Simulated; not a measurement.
# Zn3F6, a composed functional: a self-consistent calculation at fixed positions

Program: an electronic-structure code (development build), plane waves with its own PAW datasets. The cell is a known structure type with other elements put in, then strained and with its atoms displaced. It was generated, and needn't be a real material.

## Input

Lengths are in Å, energies in eV and positions fractional. Keys for the starting density, mixing and convergence are left out.

```yaml
crystal:
  lattice:
    - [2.621386, 4.667589, -0.022382]
    - [-2.593552, 4.651519, -0.100034]
    - [0.085258, -0.0776, 5.71135]
  atoms:
    - { symbol: Zn, position: [0.504649, 0.517503, 0.988245] }
    - { symbol: Zn, position: [0.498314, 0.987099, 0.32114] }
    - { symbol: Zn, position: [0.971101, 0.528594, 0.67044] }
    - { symbol: F, position: [0.182544, 0.225885, 0.511942] }
    - { symbol: F, position: [0.808824, 0.409094, 0.828366] }
    - { symbol: F, position: [0.620279, 0.180862, 0.176832] }
    - { symbol: F, position: [0.779511, 0.808516, 0.475412] }
    - { symbol: F, position: [0.223631, 0.548378, 0.826434] }
    - { symbol: F, position: [0.429577, 0.807917, 0.183462] }
kpoints:
  mp_grid: { grid: [2, 2, 2], shift: [0, 0, 0] }
magnetization:
  spin_polarized: false
scf:
  occupations: { method: fermi_dirac }
hamiltonian:
  pseudopotentials: { kind: paw }
  xc:
    exchange: pbe
    correlation: pbe
    exx: { coeff: 0.394, omega: 0.3 }
basis:
  ecutwfc: 420
```

## Result

The hybrid ran on the mesh above. Its free energy and density were then corrected to a 4×4×3 mesh, by adding the change that a PBE run showed between the two meshes.

- Free energy: -14799.6590 eV per cell, -1644.4066 eV per atom (its zero depends on the PAW datasets)
- Valence electrons: 78
- k-points at the start of the run: 8
- Spin: not polarised

Electrons near each atom are the smooth valence density's integral over a sphere (radii in Å: Zn 1.40, F 0.96). The spheres may overlap, only waves up to 11 Å⁻¹ are summed, and the values aren't ionic charges.

| Atom | Electrons |
|---|---|
| Zn 1 | 13.54 |
| Zn 2 | 16.34 |
| Zn 3 | 14.97 |
| F 4 | 6.96 |
| F 5 | 7.04 |
| F 6 | 6.88 |
| F 7 | 7.05 |
| F 8 | 7.00 |
| F 9 | 7.27 |

Long-wave Fourier components of the smooth valence density, as its integral over the cell times exp(-iG·r), in electrons:

| h k l | d, Å | Re | Im |
|---|---|---|---|
| 0 0 1 | 5.708 | -0.52 | -0.34 |
| 1 1 0 | 4.658 | -16.1 | -2.61 |
| 1 0 0 | 4.562 | -13.2 | 3.74 |
| 0 1 0 | 4.536 | -12.8 | 1.80 |
| 1 1 -1 | 3.657 | 29.9 | -1.56 |
| 0 1 -1 | 3.621 | -16.8 | 30.3 |
| 1 0 1 | 3.587 | -14.2 | 27.0 |
| 1 1 1 | 3.562 | 28.9 | 0.25 |
| 1 0 -1 | 3.541 | -17.1 | -27.1 |
| 0 1 1 | 3.486 | -12.6 | -31.0 |
| 0 0 2 | 2.854 | -3.93 | 2.14 |
| 2 1 0 | 2.676 | -12.4 | 0.99 |
| 1 2 0 | 2.660 | -10.9 | -1.92 |
| 1 -1 0 | 2.607 | -12.2 | 3.88 |

This state isn't known to be the ground state.
